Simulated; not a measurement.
# In2Tl2Se4, revPBE: a self-consistent calculation at fixed positions

Program: an electronic-structure code (development build), plane waves with its own PAW datasets. The cell is strained, with displaced atoms. It was generated, and needn't be a real material.

## Input

Lengths are in Å, energies in eV and positions fractional. Keys for the starting density, mixing and convergence are left out.

```yaml
crystal:
  lattice:
    - [-4.074316, 4.089995, 3.450891]
    - [4.081732, -4.077317, 3.444684]
    - [4.041195, 4.044196, -3.435938]
  atoms:
    - { symbol: In, position: [0.768831, 0.230659, 0.481868] }
    - { symbol: In, position: [0.2477, 0.727293, 0.483239] }
    - { symbol: Tl, position: [0.252147, 0.202653, 0.008221] }
    - { symbol: Tl, position: [0.723143, 0.72305, 0.975728] }
    - { symbol: Se, position: [0.686781, 0.189519, 0.835033] }
    - { symbol: Se, position: [0.167483, 0.329359, 0.497559] }
    - { symbol: Se, position: [0.325131, 0.820886, 0.127141] }
    - { symbol: Se, position: [0.778514, 0.653561, 0.467171] }
kpoints:
  mp_grid: { grid: [4, 4, 3], shift: [0.5, 0.5, 0.5] }
magnetization:
  spin_polarized: false
scf:
  occupations: { method: fermi_dirac, width: 0.0209 }
  lower_state_search: "off"
hamiltonian:
  pseudopotentials: { kind: paw }
  xc: revpbe
basis:
  ecutwfc: 420
```

## Result

- Free energy: -56014.3927 eV per cell, -7001.7991 eV per atom (its zero depends on the PAW datasets)
- Energy extrapolated to zero smearing: -56014.3927 eV per cell
- Valence electrons: 116
- k-points at the start of the run: 24
- Spin: not polarised

Electrons near each atom are the smooth valence density's integral over a sphere (radii in Å: In 1.40, Tl 1.40, Se 1.40). The spheres may overlap, only waves up to 11 Å⁻¹ are summed, and the values aren't ionic charges.

| Atom | Electrons |
|---|---|
| In 1 | 11.51 |
| In 2 | 11.37 |
| Tl 3 | 11.17 |
| Tl 4 | 11.16 |
| Se 5 | 14.95 |
| Se 6 | 15.12 |
| Se 7 | 14.95 |
| Se 8 | 14.88 |

Long-wave Fourier components of the smooth valence density, as the integral over the cell of the density times exp(-iG·r), in electrons:

| h k l | d, Å | Re | Im |
|---|---|---|---|
| 1 -1 0 | 5.771 | -11.4 | 2.83 |
| 0 0 1 | 5.724 | -11.4 | -2.37 |
| 1 0 0 | 5.269 | -2.81 | 1.90 |
| 0 1 0 | 5.262 | -2.36 | -0.88 |
| 1 0 -1 | 5.251 | -0.38 | -2.54 |
| 0 1 -1 | 5.250 | 2.57 | 1.92 |
| 1 -1 1 | 4.067 | 3.46 | -8.81 |
| 1 -1 -1 | 4.061 | 5.52 | -7.04 |
| 1 1 -1 | 3.448 | 14.9 | -5.36 |
| 2 -1 0 | 3.228 | 25.4 | 6.46 |
| 1 -2 0 | 3.223 | -29.0 | -2.69 |
| 2 -1 -1 | 3.222 | -32.2 | -2.69 |
| 1 -2 1 | 3.222 | 38.4 | 3.90 |
| 1 0 1 | 3.214 | -31.5 | -3.80 |

This state isn't known to be the ground state.
